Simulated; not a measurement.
# Cd4Sb6S2, a composed functional: a self-consistent calculation at fixed positions

Program: an electronic-structure code (development build), plane waves with its own PAW datasets. The cell is a known structure type with other elements put in, then strained and with its atoms displaced. It was generated, and needn't be a real material.

## Input

Lengths are in Å, energies in eV and positions fractional. Keys for the starting density, mixing and convergence are left out.

```yaml
crystal:
  lattice:
    - [4.273105, 4.673459, -0.025793]
    - [4.282857, -4.682071, -0.064843]
    - [1.409298, -0.032322, -7.754954]
  atoms:
    - { symbol: Cd, position: [0.140728, 0.854888, 0.003118] }
    - { symbol: Cd, position: [0.847712, 0.142936, 0.504182] }
    - { symbol: Cd, position: [0.649793, 0.350153, 0.930798] }
    - { symbol: Cd, position: [0.343318, 0.638824, 0.429065] }
    - { symbol: Sb, position: [0.193415, 0.106226, 0.669822] }
    - { symbol: Sb, position: [0.105223, 0.191352, 0.180603] }
    - { symbol: Sb, position: [0.022338, 0.458136, 0.95495] }
    - { symbol: Sb, position: [0.455351, 0.035171, 0.460017] }
    - { symbol: Sb, position: [0.441336, 0.354919, 0.233752] }
    - { symbol: Sb, position: [0.337813, 0.440376, 0.747635] }
    - { symbol: S, position: [0.621776, 0.861844, 0.94757] }
    - { symbol: S, position: [0.86114, 0.61245, 0.445907] }
kpoints:
  mp_grid: { grid: [3, 3, 3], shift: [0.0, 0.5, 0.0] }
magnetization:
  spin_polarized: false
scf:
  occupations: { method: gaussian, width: 0.1414 }
  lower_state_search: "off"
hamiltonian:
  pseudopotentials: { kind: paw }
  xc: { exchange: rpw86, correlation: none }
basis:
  ecutwfc: 420
```

## Result

- Free energy: -73470.8528 eV per cell, -6122.5711 eV per atom (its zero depends on the PAW datasets)
- Energy extrapolated to zero smearing: -73470.8086 eV per cell
- Valence electrons: 182
- k-points at the start of the run: 14
- Spin: not polarised

Electrons near each atom are the smooth valence density's integral over a sphere (radii in Å: Cd 1.40, Sb 1.40, S 1.32). The spheres may overlap, only waves up to 11 Å⁻¹ are summed, and the values aren't ionic charges.

| Atom | Electrons |
|---|---|
| Cd 1 | 18.79 |
| Cd 2 | 18.83 |
| Cd 3 | 19.02 |
| Cd 4 | 18.92 |
| Sb 5 | 13.69 |
| Sb 6 | 13.62 |
| Sb 7 | 13.70 |
| Sb 8 | 13.69 |
| Sb 9 | 13.62 |
| Sb 10 | 13.63 |
| S 11 | 5.07 |
| S 12 | 5.08 |

Long-wave Fourier components of the smooth valence density, as its integral over the cell times exp(-iG·r), in electrons:

| h k l | d, Å | Re | Im |
|---|---|---|---|
| 0 0 1 | 7.739 | 0.35 | -0.05 |
| 0 1 0 | 6.253 | -5.50 | -34.5 |
| 1 0 0 | 6.249 | -2.92 | -33.3 |
| 0 1 1 | 5.254 | -16.0 | -2.49 |
| 1 0 1 | 5.220 | 14.6 | 5.55 |
| 1 -1 0 | 4.678 | 0.55 | -0.24 |
| 1 0 -1 | 4.569 | 21.0 | -2.37 |
| 0 1 -1 | 4.549 | -21.8 | 3.41 |
| 1 1 0 | 4.201 | 32.1 | 0.42 |
| 1 1 1 | 4.025 | 1.02 | -2.56 |
| 1 -1 -1 | 4.018 | -4.37 | -35.3 |
| 1 -1 1 | 3.989 | 5.62 | -38.1 |
| 0 0 2 | 3.870 | 41.2 | 18.3 |
| 0 1 2 | 3.530 | 1.18 | -3.67 |

This state isn't known to be the ground state.
